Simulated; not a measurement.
# NaCrSe2, PBE: a self-consistent calculation at fixed positions

Program: an electronic-structure code (development build), plane waves with its own PAW datasets. The cell is disordered. It was generated, and needn't be a real material.

## Input

Lengths are in Å, energies in eV and positions fractional. Keys for the starting density, mixing and convergence are left out.

```yaml
crystal:
  lattice:
    - [3.768438, 0.331801, 0.143078]
    - [0.527676, 5.564853, -0.072809]
    - [-0.117641, 0.3898, 4.274179]
  atoms:
    - { symbol: Na, position: [0.225726, 0.962504, 0.177305] }
    - { symbol: Cr, position: [0.464031, 0.432603, 0.191822] }
    - { symbol: Se, position: [0.844438, 0.653952, 0.582498] }
    - { symbol: Se, position: [0.711139, 0.117962, 0.684505] }
kpoints:
  mp_grid: { grid: [5, 4, 4], shift: [0.0, 0.0, 0.0] }
magnetization:
  spin_polarized: false
scf:
  occupations: { method: fermi_dirac }
  lower_state_search: "off"
hamiltonian:
  pseudopotentials: { kind: paw }
  xc: pbe
basis:
  ecutwfc: 420
```

## Result

- Free energy: -15800.6844 eV per cell, -3950.1711 eV per atom (its zero depends on the PAW datasets)
- Energy extrapolated to zero smearing: -15800.5467 eV per cell
- Valence electrons: 55
- k-points at the start of the run: 42
- Spin: not polarised

Electrons near each atom are the smooth valence density's integral over a sphere (radii in Å: Na 1.40, Cr 1.40, Se 1.40). The spheres may overlap, only waves up to 11 Å⁻¹ are summed, and the values aren't ionic charges.

| Atom | Electrons |
|---|---|
| Na 1 | 8.36 |
| Cr 2 | 12.78 |
| Se 3 | 14.86 |
| Se 4 | 14.94 |

Long-wave Fourier components of the smooth valence density, as the integral over the cell of the density times exp(-iG·r), in electrons:

| h k l | d, Å | Re | Im |
|---|---|---|---|
| 0 1 0 | 5.484 | -0.92 | -1.11 |
| 0 0 1 | 4.281 | -9.27 | 1.17 |
| 1 0 0 | 3.723 | -5.29 | 12.6 |
| 0 1 1 | 3.500 | 2.20 | 1.23 |
| 1 1 0 | 3.376 | 4.50 | 9.67 |
| 0 1 -1 | 3.262 | 1.93 | -12.8 |
| 1 -1 0 | 2.851 | 3.39 | -12.3 |
| 1 0 1 | 2.816 | -27.7 | -7.06 |
| 1 0 -1 | 2.803 | 14.3 | -22.8 |
| 0 2 0 | 2.742 | 8.72 | -10.4 |
| 1 1 1 | 2.716 | 1.87 | -13.5 |
| 1 1 -1 | 2.590 | 18.2 | 4.88 |
| 1 2 0 | 2.426 | 13.9 | -16.5 |
| 1 -1 -1 | 2.411 | 9.95 | 14.3 |

This state isn't known to be the ground state. Spin polarisation was switched off, and a magnetic state may lie much lower.
